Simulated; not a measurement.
# Si4Ir4Na2, a composed functional: a self-consistent calculation at fixed positions

Program: an electronic-structure code (development build), plane waves with its own PAW datasets. The cell is a known structure type with other elements put in, at an estimated volume. It was generated, and needn't be a real material.

## Input

Lengths are in Å, energies in eV and positions fractional. Keys for the starting density, mixing and convergence are left out.

```yaml
crystal:
  lattice:
    - [0.0, 3.9333, 0.0]
    - [4.019305, 0.0, 0.0]
    - [2.009652, 1.96665, -9.981369]
  atoms:
    - { symbol: Si, position: [0.606, 0.356, 0.288] }
    - { symbol: Si, position: [0.394, 0.644, 0.712] }
    - { symbol: Ir, position: [0.9629, 0.7129, 0.5742] }
    - { symbol: Ir, position: [0.0371, 0.2871, 0.4258] }
    - { symbol: Ir, position: [0.4619, 0.2119, 0.5762] }
    - { symbol: Ir, position: [0.5381, 0.7881, 0.4238] }
    - { symbol: Na, position: [0.165, 0.915, 0.17] }
    - { symbol: Na, position: [0.835, 0.085, 0.83] }
    - { symbol: Si, position: [0.716, 0.466, 0.068] }
    - { symbol: Si, position: [0.284, 0.534, 0.932] }
kpoints:
  mp_grid: { grid: [3, 3, 1], shift: [0, 0, 0] }
magnetization:
  spin_polarized: false
scf:
  occupations: { method: cold, width: 0.0553 }
hamiltonian:
  pseudopotentials: { kind: paw }
  xc:
    exchange: pbe
    correlation: pbe
    exx: [{ coeff: 0.156, omega: 0.425 }, { coeff: 0.044 }]
basis:
  ecutwfc: 420
```

## Result

The hybrid ran on the mesh above. Its free energy and density were then corrected to a 5×5×2 mesh, by adding the change that a PBE run showed between the two meshes.

- Free energy: -53260.0496 eV per cell, -5326.0050 eV per atom (its zero depends on the PAW datasets)
- Valence electrons: 102
- k-points at the start of the run: 5
- Spin: not polarised

Electrons near each atom are the smooth valence density's integral over a sphere (radii in Å: Si 1.40, Ir 1.40, Na 1.40). The spheres may overlap, only waves up to 11 Å⁻¹ are summed, and the values aren't ionic charges.

| Atom | Electrons |
|---|---|
| Si 1 | 4.10 |
| Si 2 | 4.10 |
| Ir 3 | 16.60 |
| Ir 4 | 16.60 |
| Ir 5 | 16.59 |
| Ir 6 | 16.59 |
| Na 7 | 8.41 |
| Na 8 | 8.41 |
| Si 9 | 3.54 |
| Si 10 | 3.54 |

Long-wave Fourier components of the smooth valence density, as its integral over the cell times exp(-iG·r), in electrons:

| h k l | d, Å | Re | Im |
|---|---|---|---|
| 0 0 1 | 9.981 | -44.3 | 0.00 |
| 0 0 2 | 4.991 | 22.7 | 0.00 |
| 0 1 0 | 3.940 | 6.80 | 0.00 |
| 0 1 1 | 3.940 | 6.80 | 0.00 |
| 1 0 0 | 3.859 | 3.76 | 0.00 |
| 1 0 1 | 3.859 | -3.76 | 0.00 |
| 0 1 -1 | 3.440 | -0.45 | 0.00 |
| 0 1 2 | 3.440 | -0.44 | 0.00 |
| 1 0 2 | 3.386 | -10.7 | 0.00 |
| 1 0 -1 | 3.386 | 10.7 | 0.00 |
| 0 0 3 | 3.327 | -17.5 | 0.00 |
| 0 1 3 | 2.833 | -11.8 | 0.00 |
| 0 1 -2 | 2.833 | -11.8 | 0.00 |
| 1 0 3 | 2.802 | -6.44 | 0.00 |

This state isn't known to be the ground state.
